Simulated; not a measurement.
# Mo4Se2, r2SCAN: a self-consistent calculation at fixed positions

Program: an electronic-structure code (development build), plane waves with its own PAW datasets. The cell is a known structure type with other elements put in, at an estimated volume. It was generated, and needn't be a real material.

## Input

Lengths are in Å, energies in eV and positions fractional. Keys for the starting density, mixing and convergence are left out.

```yaml
crystal:
  lattice:
    - [0.0, 3.972925, 3.972925]
    - [3.972925, 0.0, 3.972925]
    - [3.972925, 3.972925, 0.0]
  atoms:
    - { symbol: Mo, position: [0.625, 0.625, 0.625] }
    - { symbol: Mo, position: [0.125, 0.625, 0.625] }
    - { symbol: Mo, position: [0.625, 0.625, 0.125] }
    - { symbol: Mo, position: [0.625, 0.125, 0.625] }
    - { symbol: Se, position: [0.0, 0.0, 0.0] }
    - { symbol: Se, position: [0.25, 0.25, 0.25] }
kpoints:
  mp_grid: { grid: [4, 4, 4], shift: [0.0, 0.0, 0.0] }
magnetization:
  spin_polarized: false
scf:
  occupations: { method: gaussian, width: 0.1245 }
  lower_state_search: "off"
hamiltonian:
  pseudopotentials: { kind: paw }
  xc: r2scan
basis:
  ecutwfc: 500
```

## Result

- Free energy: -30820.1746 eV per cell, -5136.6958 eV per atom (its zero depends on the PAW datasets)
- Energy extrapolated to zero smearing: -30820.1393 eV per cell
- Valence electrons: 88
- k-points at the start of the run: 8
- Spin: not polarised

Electrons near each atom are the smooth valence density's integral over a sphere (radii in Å: Mo 1.40, Se 1.40). The spheres may overlap, only waves up to 11 Å⁻¹ are summed, and the values aren't ionic charges.

| Atom | Electrons |
|---|---|
| Mo 1 | 12.49 |
| Mo 2 | 12.49 |
| Mo 3 | 12.49 |
| Mo 4 | 12.49 |
| Se 5 | 14.68 |
| Se 6 | 14.68 |

Long-wave Fourier components of the smooth valence density, as its integral over the cell times exp(-iG·r), in electrons:

| h k l | d, Å | Re | Im |
|---|---|---|---|
| 0 0 1 | 4.588 | -1.73 | 1.73 |
| 0 1 0 | 4.588 | -1.73 | 1.73 |
| 1 0 0 | 4.588 | -1.73 | 1.73 |
| 1 1 1 | 4.588 | -1.73 | -1.73 |
| 0 1 -1 | 2.809 | 21.0 | 0.00 |
| 1 0 -1 | 2.809 | 21.0 | 0.00 |
| 1 1 2 | 2.809 | 21.0 | 0.00 |
| 1 2 1 | 2.809 | 21.0 | 0.00 |
| 1 -1 0 | 2.809 | 21.0 | 0.00 |
| 2 1 1 | 2.809 | 21.0 | 0.00 |
| 0 1 2 | 2.396 | 17.3 | 17.3 |
| 0 2 1 | 2.396 | 17.3 | 17.3 |
| 1 0 2 | 2.396 | 17.3 | 17.3 |
| 1 1 -1 | 2.396 | 17.3 | -17.3 |

This state isn't known to be the ground state.
